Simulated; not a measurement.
# Ca2B6Be2, a composed functional: a self-consistent calculation at fixed positions

Program: an electronic-structure code (development build), plane waves with its own PAW datasets. The cell is a known structure type with other elements put in, at an estimated volume, with no exact symmetry. It was generated, and needn't be a real material.

## Input

Lengths are in Å, energies in eV and positions fractional. Keys for the starting density, mixing and convergence are left out.

```yaml
crystal:
  lattice:
    - [5.0196318, -0.16141395, 0.04465774]
    - [-2.64960477, 4.3226667, -0.05603972]
    - [0.04476304, -0.0390184, 4.94873033]
  atoms:
    - { symbol: Ca, position: [0.313182, 0.66167, 0.258403] }
    - { symbol: Ca, position: [0.663307, 0.3675, 0.742954] }
    - { symbol: B, position: [0.761817, 0.529891, 0.231778] }
    - { symbol: B, position: [0.228489, 0.75651, 0.77791] }
    - { symbol: B, position: [0.449019, 0.244727, 0.239963] }
    - { symbol: B, position: [0.235861, 0.438769, 0.749191] }
    - { symbol: B, position: [0.788574, 0.247583, 0.278074] }
    - { symbol: B, position: [0.538514, 0.76759, 0.743883] }
    - { symbol: Be, position: [0.015087, 0.037871, 0.020744] }
    - { symbol: Be, position: [0.006885, 0.010157, 0.476855] }
kpoints:
  mp_grid: { grid: [4, 4, 4], shift: [0.5, 0.0, 0.5] }
magnetization:
  spin_polarized: false
scf:
  occupations: { method: fermi_dirac, width: 0.0309 }
  lower_state_search: "off"
hamiltonian:
  pseudopotentials: { kind: paw }
  xc: { exchange: { slater: 0.59, rpbe: 0.41 }, correlation: pbe }
basis:
  ecutwfc: 420
```

## Result

- Free energy: -4635.1053 eV per cell, -463.5105 eV per atom (its zero depends on the PAW datasets)
- Energy extrapolated to zero smearing: -4635.1004 eV per cell
- Valence electrons: 42
- k-points at the start of the run: 32
- Spin: not polarised

Electrons near each atom are the smooth valence density's integral over a sphere (radii in Å: Ca 1.40, B 1.15, Be 1.31). The spheres may overlap, only waves up to 11 Å⁻¹ are summed, and the values aren't ionic charges.

| Atom | Electrons |
|---|---|
| Ca 1 | 8.97 |
| Ca 2 | 8.97 |
| B 3 | 3.51 |
| B 4 | 3.19 |
| B 5 | 3.34 |
| B 6 | 3.29 |
| B 7 | 3.18 |
| B 8 | 3.35 |
| Be 9 | 1.87 |
| Be 10 | 1.84 |

Long-wave Fourier components of the smooth valence density, as its integral over the cell times exp(-iG·r), in electrons:

| h k l | d, Å | Re | Im |
|---|---|---|---|
| 0 0 1 | 4.948 | -0.45 | -0.35 |
| 1 -1 0 | 4.441 | -6.63 | -0.75 |
| 0 1 0 | 4.235 | -10.3 | 0.05 |
| 1 0 0 | 4.195 | -7.35 | -0.84 |
| 1 -1 1 | 3.343 | 5.60 | 1.25 |
| 1 -1 -1 | 3.268 | -4.96 | -2.01 |
| 0 1 -1 | 3.241 | -4.08 | 1.02 |
| 1 0 1 | 3.211 | -5.24 | -1.55 |
| 0 1 1 | 3.194 | 4.39 | -0.58 |
| 1 0 -1 | 3.189 | 5.67 | 0.82 |
| 1 -2 0 | 2.531 | 10.5 | 3.08 |
| 2 -1 0 | 2.506 | 10.2 | 2.01 |
| 0 0 2 | 2.474 | -14.8 | 0.34 |
| 1 1 0 | 2.394 | 10.0 | -0.59 |

This state isn't known to be the ground state.
